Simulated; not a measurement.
# Bi2Se2Te, PBE: a self-consistent calculation at fixed positions

Program: an electronic-structure code (development build), plane waves with its own PAW datasets. The cell is strained, with displaced atoms. It was generated, and needn't be a real material.

## Input

Lengths are in Å, energies in eV and positions fractional. Keys for the starting density, mixing and convergence are left out.

```yaml
crystal:
  lattice:
    - [4.090009, 0.066228, -0.046781]
    - [-1.987649, 3.494321, -0.005421]
    - [-2.134505, 1.065451, 9.600996]
  atoms:
    - { symbol: Bi, position: [0.338945, 0.586236, 0.170555] }
    - { symbol: Bi, position: [0.683872, 0.419075, 0.804664] }
    - { symbol: Se, position: [0.193111, 0.82661, 0.66522] }
    - { symbol: Se, position: [0.71318, 0.244685, 0.365253] }
    - { symbol: Te, position: [0.00273, 0.082245, 0.980401] }
kpoints:
  mp_grid: { grid: [5, 5, 2], shift: [0.0, 0.5, 0.0] }
magnetization:
  spin_polarized: false
scf:
  occupations: { method: cold, width: 0.0555 }
  lower_state_search: "off"
hamiltonian:
  pseudopotentials: { kind: paw }
  xc: pbe
basis:
  ecutwfc: 420
```

## Result

- Free energy: -42709.2869 eV per cell, -8541.8574 eV per atom (its zero depends on the PAW datasets)
- Energy extrapolated to zero smearing: -42709.2869 eV per cell
- Valence electrons: 78
- k-points at the start of the run: 26
- Spin: not polarised

Electrons near each atom are the smooth valence density's integral over a sphere (radii in Å: Bi 1.40, Se 1.40, Te 1.40). The spheres may overlap, only waves up to 11 Å⁻¹ are summed, and the values aren't ionic charges.

| Atom | Electrons |
|---|---|
| Bi 1 | 12.82 |
| Bi 2 | 13.10 |
| Se 3 | 15.13 |
| Se 4 | 14.81 |
| Te 5 | 14.47 |

Long-wave Fourier components of the smooth valence density, as its integral over the cell times exp(-iG·r), in electrons:

| h k l | d, Å | Re | Im |
|---|---|---|---|
| 0 0 1 | 9.584 | 8.21 | 4.42 |
| 0 0 2 | 4.792 | -10.7 | 2.45 |
| 1 0 0 | 3.547 | 3.57 | 0.78 |
| 0 1 0 | 3.506 | -0.60 | -6.23 |
| 1 0 -1 | 3.503 | 2.83 | -10.8 |
| 1 -1 -1 | 3.467 | -0.90 | 10.1 |
| 0 1 1 | 3.412 | -9.34 | 2.91 |
| 1 -1 0 | 3.381 | -10.8 | -5.99 |
| 0 0 3 | 3.195 | 14.4 | -6.22 |
| 0 1 -1 | 3.185 | 8.64 | -6.50 |
| 1 0 1 | 3.175 | 10.2 | 4.42 |
| 1 -1 -2 | 3.152 | 7.91 | 13.6 |
| 1 0 -2 | 3.082 | 42.8 | 3.63 |
| 0 1 2 | 2.985 | 40.4 | -7.89 |

This state isn't known to be the ground state.
